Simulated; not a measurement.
# BF3, PBE: a self-consistent calculation at fixed positions

Program: an electronic-structure code (development build), plane waves with its own PAW datasets. The system is an isolated atom, molecule or cluster in a periodic box.

## Input

Lengths are in Å, energies in eV and positions fractional. Keys for the starting density, mixing and convergence are left out.

```yaml
crystal:
  lattice:
    - [13.061473, 0.0, 0.0]
    - [0.0, 13.061473, 0.0]
    - [0.0, 0.0, 13.061473]
  atoms:
    - { symbol: B, position: [0.5, 0.5, 0.5] }
    - { symbol: F, position: [0.591316458, 0.5, 0.537514336] }
    - { symbol: F, position: [0.454341771, 0.579082373, 0.537514336] }
    - { symbol: F, position: [0.454341771, 0.420917627, 0.537514336] }
kpoints:
  mp_grid: { grid: [1, 1, 1], shift: [0.0, 0.0, 0.0] }
magnetization:
  spin_polarized: false
scf:
  occupations: { method: fermi_dirac }
  lower_state_search: "off"
hamiltonian:
  pseudopotentials: { kind: paw }
  xc: pbe
total_charge: -1
basis:
  ecutwfc: 420
```

## Result

- Free energy: -2583.5196 eV per cell, -645.8799 eV per atom (its zero depends on the PAW datasets)
- Energy extrapolated to zero smearing: -2583.4344 eV per cell
- Valence electrons: 25
- k-points at the start of the run: 1
- Spin: not polarised

Electrons near each atom are the smooth valence density's integral over a sphere (radii in Å: B 1.15, F 0.96). The spheres may overlap, only waves up to 11 Å⁻¹ are summed, and the values aren't ionic charges.

| Atom | Electrons |
|---|---|
| B 1 | 6.95 |
| F 2 | 6.90 |
| F 3 | 6.90 |
| F 4 | 6.90 |

Long-wave Fourier components of the smooth valence density, as its integral over the cell times exp(-iG·r), in electrons:

| h k l | d, Å | Re | Im |
|---|---|---|---|
| 0 0 1 | 13.062 | -23.4 | 4.85 |
| 0 1 0 | 13.062 | -22.4 | 0.00 |
| 1 0 0 | 13.062 | -22.4 | -0.17 |
| 0 1 1 | 9.236 | 21.3 | -4.43 |
| 0 1 -1 | 9.236 | 21.3 | 4.43 |
| 1 0 1 | 9.236 | 21.4 | -4.27 |
| 1 0 -1 | 9.236 | 21.3 | 4.59 |
| 1 1 0 | 9.236 | 20.3 | -0.32 |
| 1 -1 0 | 9.236 | 20.3 | -0.32 |
| 1 1 1 | 7.541 | -19.3 | 4.30 |
| 1 1 -1 | 7.541 | -19.4 | -3.69 |
| 1 -1 1 | 7.541 | -19.3 | 4.30 |
| 1 -1 -1 | 7.541 | -19.4 | -3.69 |
| 0 0 2 | 6.531 | 20.4 | -9.20 |

This state isn't known to be the ground state.
